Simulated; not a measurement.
# CdCl2, PBE with spin-orbit coupling: a self-consistent calculation at fixed positions

Program: an electronic-structure code (development build), plane waves with its own PAW datasets. The cell matches entry 9009125 of the Crystallography Open Database, at 1.041 times its volume per atom.

## Input

Lengths are in Å, energies in eV and positions fractional. Keys for the starting density, mixing and convergence are left out.

```yaml
crystal:
  lattice:
    - [3.902238, 0.0, 0.0]
    - [-1.951119, 3.379439, 0.0]
    - [-1.951119, 1.12648, 5.898967]
  atoms:
    - { symbol: Cd, position: [0.0, 0.0, 0.0] }
    - { symbol: Cl, position: [0.25, 0.75, 0.75] }
    - { symbol: Cl, position: [0.75, 0.25, 0.25] }
kpoints:
  mp_grid: { grid: [5, 5, 3], shift: [0.0, 0.0, 0.0] }
magnetization:
  noncollinear: true
  spin_orbit: true
scf:
  occupations: { method: fermi_dirac }
hamiltonian:
  pseudopotentials: { kind: paw_fr }
  xc: pbe
basis:
  ecutwfc: 420
```

## Result

- Free energy: -10419.4294 eV per cell, -3473.1431 eV per atom (its zero depends on the PAW datasets)
- Energy extrapolated to zero smearing: -10419.4294 eV per cell
- Valence electrons: 34
- k-points at the start of the run: 24
- Spin: spinor wavefunctions, with every site's spin moment under 0.01 μB

Electrons near each atom are the smooth valence density's integral over a sphere (radii in Å: Cd 1.40, Cl 1.28). The spheres may overlap, only waves up to 11 Å⁻¹ are summed, and the values aren't ionic charges.

| Atom | Electrons |
|---|---|
| Cd 1 | 18.53 |
| Cl 2 | 6.18 |
| Cl 3 | 6.18 |

Long-wave Fourier components of the smooth valence density, as its integral over the cell times exp(-iG·r), in electrons:

| h k l | d, Å | Re | Im |
|---|---|---|---|
| 0 0 1 | 5.899 | 17.6 | 0.00 |
| 0 1 0 | 3.320 | 14.2 | 0.00 |
| 1 0 0 | 3.320 | 14.2 | 0.00 |
| 1 -1 -1 | 3.320 | 14.2 | 0.00 |
| 0 1 1 | 3.157 | 6.33 | 0.00 |
| 1 0 -1 | 3.157 | 6.33 | 0.00 |
| 1 -1 0 | 3.157 | 6.33 | 0.00 |
| 0 0 2 | 2.950 | 6.51 | 0.00 |
| 0 1 -1 | 2.686 | 18.3 | 0.00 |
| 1 0 1 | 2.686 | 18.3 | 0.00 |
| 1 -1 -2 | 2.686 | 18.3 | 0.00 |
| 0 1 2 | 2.444 | 11.4 | 0.00 |
| 1 0 -2 | 2.444 | 11.4 | 0.00 |
| 1 -1 1 | 2.444 | 11.4 | 0.00 |

This state isn't known to be the ground state.
